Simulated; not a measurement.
# Ge2Lu2Au2, a composed functional: a self-consistent calculation at fixed positions

Program: an electronic-structure code (development build), plane waves with its own PAW datasets. The cell is disordered. It was generated, and needn't be a real material.

## Input

Lengths are in Å, energies in eV and positions fractional. Keys for the starting density, mixing and convergence are left out.

```yaml
crystal:
  lattice:
    - [5.208465, 0.367973, -0.695264]
    - [0.132693, 4.730551, 0.431104]
    - [1.023767, 0.675295, 5.355239]
  atoms:
    - { symbol: Ge, position: [0.602737, 0.377916, 0.498539] }
    - { symbol: Ge, position: [0.427154, 0.860178, 0.703104] }
    - { symbol: Lu, position: [0.928798, 0.668973, 0.884444] }
    - { symbol: Lu, position: [0.448465, 0.255088, 0.031175] }
    - { symbol: Au, position: [0.823114, 0.875123, 0.353502] }
    - { symbol: Au, position: [0.087724, 0.257093, 0.516396] }
kpoints:
  mp_grid: { grid: [4, 4, 4], shift: [0.0, 0.0, 0.0] }
magnetization:
  spin_polarized: false
scf:
  occupations: { method: fermi_dirac }
  lower_state_search: "off"
hamiltonian:
  pseudopotentials: { kind: paw }
  xc: { exchange: { b88: 0.71, pbe: 0.29 }, correlation: lyp }
basis:
  ecutwfc: 420
```

## Result

- Free energy: -64425.4043 eV per cell, -10737.5674 eV per atom (its zero depends on the PAW datasets)
- Energy extrapolated to zero smearing: -64425.3418 eV per cell
- Valence electrons: 116
- k-points at the start of the run: 36
- Spin: not polarised

Electrons near each atom are the smooth valence density's integral over a sphere (radii in Å: Ge 1.40, Lu 1.40, Au 1.40). The spheres may overlap, only waves up to 11 Å⁻¹ are summed, and the values aren't ionic charges.

| Atom | Electrons |
|---|---|
| Ge 1 | 13.04 |
| Ge 2 | 13.12 |
| Lu 3 | 22.87 |
| Lu 4 | 22.88 |
| Au 5 | 17.98 |
| Au 6 | 17.97 |

Long-wave Fourier components of the smooth valence density, as the integral over the cell of the density times exp(-iG·r), in electrons:

| h k l | d, Å | Re | Im |
|---|---|---|---|
| 0 0 1 | 5.358 | -4.14 | 10.6 |
| 1 0 0 | 5.243 | -0.84 | 10.4 |
| 0 1 0 | 4.627 | -1.57 | -6.16 |
| 0 1 1 | 3.939 | -21.2 | -0.62 |
| 1 0 1 | 3.839 | -0.34 | -3.10 |
| 1 0 -1 | 3.662 | -17.2 | -7.19 |
| 1 1 0 | 3.603 | -24.5 | 21.5 |
| 1 -1 0 | 3.350 | 15.8 | -25.7 |
| 1 1 1 | 3.307 | 0.60 | 20.9 |
| 0 1 -1 | 3.184 | 6.67 | 12.3 |
| 1 -1 -1 | 3.012 | -12.6 | -13.9 |
| 1 1 -1 | 2.749 | -29.4 | 34.4 |
| 1 -1 1 | 2.695 | 0.42 | -47.1 |
| 0 0 2 | 2.679 | 25.3 | 13.0 |

This state isn't known to be the ground state.
